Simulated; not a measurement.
# S8Tl4Au2P2, LDA: a self-consistent calculation at fixed positions

Program: an electronic-structure code (development build), plane waves with its own PAW datasets. The cell is disordered. It was generated, and needn't be a real material.

## Input

Lengths are in Å, energies in eV and positions fractional. Keys for the starting density, mixing and convergence are left out.

```yaml
crystal:
  lattice:
    - [8.976692, -0.032252, -0.006098]
    - [-0.22415, 7.168608, -2.030223]
    - [-0.877643, -0.421596, 6.634148]
  atoms:
    - { symbol: S, position: [0.941087, 0.744392, 0.300282] }
    - { symbol: S, position: [0.036188, 0.404272, 0.316142] }
    - { symbol: S, position: [0.958352, 0.925468, 0.013306] }
    - { symbol: S, position: [0.596711, 0.625343, 0.916293] }
    - { symbol: Tl, position: [0.177704, 0.791726, 0.687726] }
    - { symbol: Tl, position: [0.841039, 0.567676, 0.644043] }
    - { symbol: S, position: [0.379238, 0.335792, 0.834975] }
    - { symbol: S, position: [0.644023, 0.714706, 0.348526] }
    - { symbol: Au, position: [0.250601, 0.156401, 0.111064] }
    - { symbol: Au, position: [0.934086, 0.242813, 0.844473] }
    - { symbol: P, position: [0.567834, 0.329652, 0.218222] }
    - { symbol: P, position: [0.811704, 0.14522, 0.341954] }
    - { symbol: Tl, position: [0.301477, 0.627337, 0.226791] }
    - { symbol: Tl, position: [0.483606, 0.063538, 0.459406] }
    - { symbol: S, position: [0.680155, 0.935575, 0.785625] }
    - { symbol: S, position: [0.142998, 0.14985, 0.51596] }
kpoints:
  mp_grid: { grid: [2, 3, 3], shift: [0.5, 0.5, 0.5] }
magnetization:
  spin_polarized: false
scf:
  occupations: { method: cold, width: 0.0232 }
  lower_state_search: "off"
hamiltonian:
  pseudopotentials: { kind: paw }
  xc: lda
basis:
  ecutwfc: 420
```

## Result

- Free energy: -78713.7193 eV per cell, -4919.6075 eV per atom (its zero depends on the PAW datasets)
- Energy extrapolated to zero smearing: -78713.7191 eV per cell
- Valence electrons: 148
- k-points at the start of the run: 9
- Spin: not polarised

Electrons near each atom are the smooth valence density's integral over a sphere (radii in Å: S 1.32, Tl 1.40, Au 1.40, P 1.39). The spheres may overlap, only waves up to 11 Å⁻¹ are summed, and the values aren't ionic charges.

| Atom | Electrons |
|---|---|
| S 1 | 4.93 |
| S 2 | 4.95 |
| S 3 | 4.93 |
| S 4 | 4.89 |
| Tl 5 | 11.16 |
| Tl 6 | 11.19 |
| S 7 | 4.93 |
| S 8 | 4.94 |
| Au 9 | 17.59 |
| Au 10 | 17.53 |
| P 11 | 3.88 |
| P 12 | 3.82 |
| Tl 13 | 11.17 |
| Tl 14 | 11.19 |
| S 15 | 4.89 |
| S 16 | 4.91 |

Long-wave Fourier components of the smooth valence density, as the integral over the cell of the density times exp(-iG·r), in electrons:

| h k l | d, Å | Re | Im |
|---|---|---|---|
| 1 0 0 | 8.870 | 14.9 | -11.5 |
| 0 1 0 | 7.023 | 6.58 | -12.5 |
| 0 0 1 | 6.267 | 2.57 | -0.27 |
| 1 -1 0 | 5.738 | 3.51 | -2.93 |
| 0 1 -1 | 5.718 | 1.46 | -15.5 |
| 1 0 -1 | 5.525 | 24.4 | -24.6 |
| 1 1 0 | 5.301 | -9.63 | -15.8 |
| 1 1 -1 | 4.970 | -0.03 | -15.2 |
| 1 0 1 | 4.790 | -12.2 | 7.69 |
| 1 -1 1 | 4.657 | 22.1 | 3.03 |
| 2 0 0 | 4.435 | -5.65 | 12.0 |
| 0 1 1 | 4.053 | 0.74 | -15.5 |
| 2 0 -1 | 3.908 | -2.76 | -0.41 |
| 1 -1 -1 | 3.905 | 21.1 | 20.1 |

This state isn't known to be the ground state.
